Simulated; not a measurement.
# Na5SeCoO2, a composed functional: a self-consistent calculation at fixed positions

Program: an electronic-structure code (development build), plane waves with its own PAW datasets. The cell is a known structure type with other elements put in, at an estimated volume. It was generated, and needn't be a real material.

## Input

Lengths are in Å, energies in eV and positions fractional. Keys for the starting density, mixing and convergence are left out.

```yaml
crystal:
  lattice:
    - [4.713458, 0.0, 0.0]
    - [0.0, 4.713458, 0.0]
    - [0.0, 0.0, 8.258317]
  atoms:
    - { symbol: Na, position: [0.0, 0.0, 0.5] }
    - { symbol: Se, position: [0.5, 0.5, 0.5] }
    - { symbol: Na, position: [0.0, 0.5, 0.2558] }
    - { symbol: Na, position: [0.5, 0.0, 0.2558] }
    - { symbol: Na, position: [0.0, 0.5, 0.7442] }
    - { symbol: Na, position: [0.5, 0.0, 0.7442] }
    - { symbol: Co, position: [0.0, 0.0, 0.0] }
    - { symbol: O, position: [0.0, 0.0, 0.2187] }
    - { symbol: O, position: [0.0, 0.0, 0.7813] }
kpoints:
  mp_grid: { grid: [4, 4, 2], shift: [0.5, 0.5, 0.0] }
magnetization:
  spin_polarized: false
scf:
  occupations: { method: gaussian, width: 0.0313 }
  lower_state_search: "off"
hamiltonian:
  pseudopotentials: { kind: paw }
  xc: { exchange: r2scan, correlation: pbe }
basis:
  ecutwfc: 500
```

## Result

- Free energy: -19193.1339 eV per cell, -2132.5704 eV per atom (its zero depends on the PAW datasets)
- Energy extrapolated to zero smearing: -19193.1216 eV per cell
- Valence electrons: 90
- k-points at the start of the run: 6
- Spin: not polarised

Electrons near each atom are the smooth valence density's integral over a sphere (radii in Å: Na 1.40, Se 1.40, Co 1.39, O 0.95). The spheres may overlap, only waves up to 11 Å⁻¹ are summed, and the values aren't ionic charges.

| Atom | Electrons |
|---|---|
| Na 1 | 8.30 |
| Se 2 | 15.06 |
| Na 3 | 8.32 |
| Na 4 | 8.32 |
| Na 5 | 8.32 |
| Na 6 | 8.32 |
| Co 7 | 17.10 |
| O 8 | 5.68 |
| O 9 | 5.68 |

Long-wave Fourier components of the smooth valence density, as its integral over the cell times exp(-iG·r), in electrons:

| h k l | d, Å | Re | Im |
|---|---|---|---|
| 0 0 1 | 8.258 | -6.38 | 0.00 |
| 0 1 0 | 4.713 | 19.9 | 0.00 |
| 1 0 0 | 4.713 | 19.9 | 0.00 |
| 0 0 2 | 4.129 | -4.63 | 0.00 |
| 0 1 1 | 4.094 | 22.0 | 0.00 |
| 0 1 -1 | 4.094 | 22.0 | 0.00 |
| 1 0 1 | 4.094 | 22.0 | 0.00 |
| 1 0 -1 | 4.094 | 22.0 | 0.00 |
| 1 1 0 | 3.333 | 13.7 | 0.00 |
| 1 -1 0 | 3.333 | 13.7 | 0.00 |
| 0 1 2 | 3.106 | -0.37 | 0.00 |
| 0 1 -2 | 3.106 | -0.37 | 0.00 |
| 1 0 2 | 3.106 | -0.37 | 0.00 |
| 1 0 -2 | 3.106 | -0.37 | 0.00 |

This state isn't known to be the ground state.
